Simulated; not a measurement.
# Pb2Se8Tl4Zr2, r2SCAN: a self-consistent calculation at fixed positions

Program: an electronic-structure code (development build), plane waves with its own PAW datasets. The cell is a crystal's, with a point defect. It was generated, and needn't be a real material.

## Input

Lengths are in Å, energies in eV and positions fractional. Keys for the starting density, mixing and convergence are left out.

```yaml
crystal:
  lattice:
    - [-0.007711, 8.298848, -0.008664]
    - [7.770683, -4.156663, 0.001827]
    - [2.23442, 0.004704, -6.439297]
  atoms:
    - { symbol: Pb, position: [0.643519, 0.026072, 0.722613] }
    - { symbol: Se, position: [0.355048, 0.998888, 0.222038] }
    - { symbol: Tl, position: [0.612715, 0.506406, 0.771509] }
    - { symbol: Tl, position: [0.109128, 0.540021, 0.701871] }
    - { symbol: Tl, position: [0.401785, 0.525921, 0.259848] }
    - { symbol: Tl, position: [0.884599, 0.497902, 0.228554] }
    - { symbol: Zr, position: [0.079191, 0.977207, 0.761709] }
    - { symbol: Zr, position: [0.903144, 0.999769, 0.212304] }
    - { symbol: Se, position: [0.193169, 0.213987, 0.972078] }
    - { symbol: Se, position: [0.009187, 0.800902, 0.55216] }
    - { symbol: Se, position: [0.771623, 0.813237, 0.988253] }
    - { symbol: Se, position: [0.028608, 0.250652, 0.461384] }
    - { symbol: Se, position: [0.437219, 0.195631, 0.520268] }
    - { symbol: Se, position: [0.273946, 0.778919, 0.953463] }
    - { symbol: Pb, position: [0.504567, 0.768652, 0.468606] }
    - { symbol: Se, position: [0.761014, 0.23521, 0.04441] }
kpoints:
  mp_grid: { grid: [3, 3, 3], shift: [0.5, 0.0, 0.0] }
magnetization:
  spin_polarized: false
scf:
  occupations: { method: fermi_dirac }
  lower_state_search: "off"
hamiltonian:
  pseudopotentials: { kind: paw }
  xc: r2scan
total_charge: -1
basis:
  ecutwfc: 500
```

## Result

- Free energy: -121887.7618 eV per cell, -7617.9851 eV per atom (its zero depends on the PAW datasets)
- Energy extrapolated to zero smearing: -121887.6598 eV per cell
- Valence electrons: 233
- k-points at the start of the run: 14
- Spin: not polarised

Electrons near each atom are the smooth valence density's integral over a sphere (radii in Å: Pb 1.40, Se 1.40, Tl 1.40, Zr 1.40). The spheres may overlap, only waves up to 11 Å⁻¹ are summed, and the values aren't ionic charges.

| Atom | Electrons |
|---|---|
| Pb 1 | 12.00 |
| Se 2 | 14.78 |
| Tl 3 | 11.23 |
| Tl 4 | 11.30 |
| Tl 5 | 11.36 |
| Tl 6 | 11.28 |
| Zr 7 | 10.21 |
| Zr 8 | 10.09 |
| Se 9 | 15.24 |
| Se 10 | 15.39 |
| Se 11 | 15.41 |
| Se 12 | 15.10 |
| Se 13 | 15.00 |
| Se 14 | 15.02 |
| Pb 15 | 12.22 |
| Se 16 | 15.02 |

Long-wave Fourier components of the smooth valence density, as its integral over the cell times exp(-iG·r), in electrons:

| h k l | d, Å | Re | Im |
|---|---|---|---|
| 0 1 0 | 7.337 | 26.5 | 1.04 |
| 1 -1 0 | 7.231 | 2.22 | 0.14 |
| 1 0 0 | 7.216 | 9.59 | -7.99 |
| 0 0 1 | 6.439 | 5.24 | 1.64 |
| 0 1 1 | 5.892 | -4.64 | 2.99 |
| 1 0 1 | 5.248 | 2.96 | 15.8 |
| 1 -1 -1 | 5.243 | -7.44 | -0.29 |
| 1 -1 1 | 4.467 | 5.53 | 7.97 |
| 1 0 -1 | 4.457 | 2.61 | 5.50 |
| 1 -2 0 | 4.218 | 0.81 | -7.47 |
| 1 1 0 | 4.209 | -0.34 | -6.23 |
| 0 1 -1 | 4.204 | 16.0 | 1.83 |
| 2 -1 0 | 4.149 | -1.04 | 5.07 |
| 1 -2 -1 | 4.098 | 18.8 | 10.1 |

This state isn't known to be the ground state.
